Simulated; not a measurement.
# Ag3Ge3Er3, PBE: a self-consistent calculation at fixed positions

Program: an electronic-structure code (development build), plane waves with its own PAW datasets. The cell is strained, with displaced atoms. It was generated, and needn't be a real material.

## Input

Lengths are in Å, energies in eV and positions fractional. Keys for the starting density, mixing and convergence are left out.

```yaml
crystal:
  lattice:
    - [3.518502, 6.166151, 0.051182]
    - [-3.743904, 6.296287, -0.004352]
    - [0.032751, 0.015945, 4.295459]
  atoms:
    - { symbol: Ag, position: [0.230108, 0.777911, 0.470039] }
    - { symbol: Ag, position: [0.793289, 0.986965, 0.515634] }
    - { symbol: Ag, position: [0.005451, 0.262513, 0.507642] }
    - { symbol: Ge, position: [0.044649, 0.954268, 0.969762] }
    - { symbol: Ge, position: [0.311194, 0.340879, 0.502562] }
    - { symbol: Ge, position: [0.682668, 0.689667, 0.488624] }
    - { symbol: Er, position: [0.580442, 0.406173, 0.032636] }
    - { symbol: Er, position: [0.406983, 0.026504, 0.991205] }
    - { symbol: Er, position: [0.027857, 0.601992, 0.00085] }
kpoints:
  mp_grid: { grid: [3, 3, 4], shift: [0.0, 0.5, 0.5] }
magnetization:
  spin_polarized: false
scf:
  occupations: { method: fermi_dirac }
  lower_state_search: "off"
hamiltonian:
  pseudopotentials: { kind: paw }
  xc: pbe
basis:
  ecutwfc: 420
```

## Result

- Free energy: -71918.6771 eV per cell, -7990.9641 eV per atom (its zero depends on the PAW datasets)
- Energy extrapolated to zero smearing: -71917.8081 eV per cell
- Valence electrons: 165
- k-points at the start of the run: 18
- Spin: not polarised

Electrons near each atom are the smooth valence density's integral over a sphere (radii in Å: Ag 1.40, Ge 1.40, Er 1.40). The spheres may overlap, only waves up to 11 Å⁻¹ are summed, and the values aren't ionic charges.

| Atom | Electrons |
|---|---|
| Ag 1 | 18.24 |
| Ag 2 | 18.18 |
| Ag 3 | 18.08 |
| Ge 4 | 13.15 |
| Ge 5 | 13.08 |
| Ge 6 | 12.88 |
| Er 7 | 19.92 |
| Er 8 | 19.98 |
| Er 9 | 20.09 |

Long-wave Fourier components of the smooth valence density, as its integral over the cell times exp(-iG·r), in electrons:

| h k l | d, Å | Re | Im |
|---|---|---|---|
| 0 1 0 | 6.372 | 6.69 | 3.50 |
| 1 1 0 | 6.228 | 3.10 | 8.24 |
| 1 0 0 | 6.175 | 11.9 | -9.53 |
| 0 0 1 | 4.295 | -5.37 | -1.79 |
| 1 2 0 | 3.661 | -4.90 | -0.02 |
| 1 -1 0 | 3.629 | 2.17 | -12.7 |
| 0 1 -1 | 3.577 | -7.57 | -7.11 |
| 1 0 1 | 3.554 | -12.9 | -1.11 |
| 2 1 0 | 3.549 | 2.21 | 7.77 |
| 1 1 1 | 3.549 | -1.78 | 2.38 |
| 0 1 1 | 3.546 | -3.89 | 6.20 |
| 1 1 -1 | 3.523 | -0.14 | 10.4 |
| 1 0 -1 | 3.498 | -11.9 | -10.9 |
| 0 2 0 | 3.186 | 8.78 | 11.0 |

This state isn't known to be the ground state.
